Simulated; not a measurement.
# B4P2Fe10, PBE: a self-consistent calculation at fixed positions

Program: an electronic-structure code (development build), plane waves with its own PAW datasets. The cell is strained, with displaced atoms. It was generated, and needn't be a real material.

## Input

Lengths are in Å, energies in eV and positions fractional. Keys for the starting density, mixing and convergence are left out.

```yaml
crystal:
  lattice:
    - [0.055214, 5.563665, 0.086879]
    - [5.550377, 0.055214, -0.041523]
    - [2.841925, 2.727568, -5.352987]
  atoms:
    - { symbol: B, position: [0.860419, 0.323145, 0.991431] }
    - { symbol: B, position: [0.376723, 0.081442, 0.981352] }
    - { symbol: B, position: [0.128982, 0.654491, 0.013917] }
    - { symbol: B, position: [0.567408, 0.873337, 0.033112] }
    - { symbol: P, position: [0.231023, 0.223737, 0.520765] }
    - { symbol: P, position: [0.76428, 0.745367, 0.508149] }
    - { symbol: Fe, position: [0.981794, 0.009831, 0.010205] }
    - { symbol: Fe, position: [0.50491, 0.52341, 0.001381] }
    - { symbol: Fe, position: [0.809936, 0.304079, 0.72317] }
    - { symbol: Fe, position: [0.275897, 0.401359, 0.767704] }
    - { symbol: Fe, position: [0.470102, 0.970649, 0.737961] }
    - { symbol: Fe, position: [0.972391, 0.811174, 0.701168] }
    - { symbol: Fe, position: [0.728014, 0.553522, 0.279279] }
    - { symbol: Fe, position: [0.21656, 0.652772, 0.280721] }
    - { symbol: Fe, position: [0.043418, 0.209535, 0.273628] }
    - { symbol: Fe, position: [0.533672, 0.037261, 0.298083] }
kpoints:
  mp_grid: { grid: [4, 4, 4], shift: [0.5, 0.5, 0.0] }
magnetization:
  spin_polarized: false
scf:
  occupations: { method: fermi_dirac }
  lower_state_search: "off"
hamiltonian:
  pseudopotentials: { kind: paw }
  xc: pbe
basis:
  ecutwfc: 420
```

## Result

- Free energy: -46940.3213 eV per cell, -2933.7701 eV per atom (its zero depends on the PAW datasets)
- Energy extrapolated to zero smearing: -46939.8801 eV per cell
- Valence electrons: 182
- k-points at the start of the run: 32
- Spin: not polarised

Electrons near each atom are the smooth valence density's integral over a sphere (radii in Å: B 1.15, P 1.39, Fe 1.40). The spheres may overlap, only waves up to 11 Å⁻¹ are summed, and the values aren't ionic charges.

| Atom | Electrons |
|---|---|
| B 1 | 3.30 |
| B 2 | 3.51 |
| B 3 | 3.04 |
| B 4 | 3.42 |
| P 5 | 5.30 |
| P 6 | 5.13 |
| Fe 7 | 16.76 |
| Fe 8 | 16.28 |
| Fe 9 | 16.26 |
| Fe 10 | 16.20 |
| Fe 11 | 16.47 |
| Fe 12 | 16.02 |
| Fe 13 | 15.96 |
| Fe 14 | 16.45 |
| Fe 15 | 16.00 |
| Fe 16 | 16.05 |

Long-wave Fourier components of the smooth valence density, as its integral over the cell times exp(-iG·r), in electrons:

| h k l | d, Å | Re | Im |
|---|---|---|---|
| 0 0 1 | 5.373 | 12.8 | -0.36 |
| 1 0 0 | 5.003 | 3.67 | -0.17 |
| 0 1 1 | 4.961 | 3.60 | 5.02 |
| 0 1 0 | 4.900 | 0.74 | -4.93 |
| 1 0 1 | 4.877 | -2.86 | -2.52 |
| 1 1 1 | 3.968 | 7.91 | -3.67 |
| 1 -1 0 | 3.889 | 3.74 | 6.55 |
| 1 1 0 | 3.209 | 7.55 | -2.41 |
| 1 -1 -1 | 3.200 | 15.7 | 6.18 |
| 1 1 2 | 3.175 | 29.9 | -9.72 |
| 1 -1 1 | 3.103 | 26.7 | 8.50 |
| 1 0 -1 | 3.055 | -3.63 | -2.78 |
| 0 1 2 | 3.031 | 8.23 | 2.19 |
| 0 1 -1 | 2.989 | -7.50 | -6.58 |

This state isn't known to be the ground state.
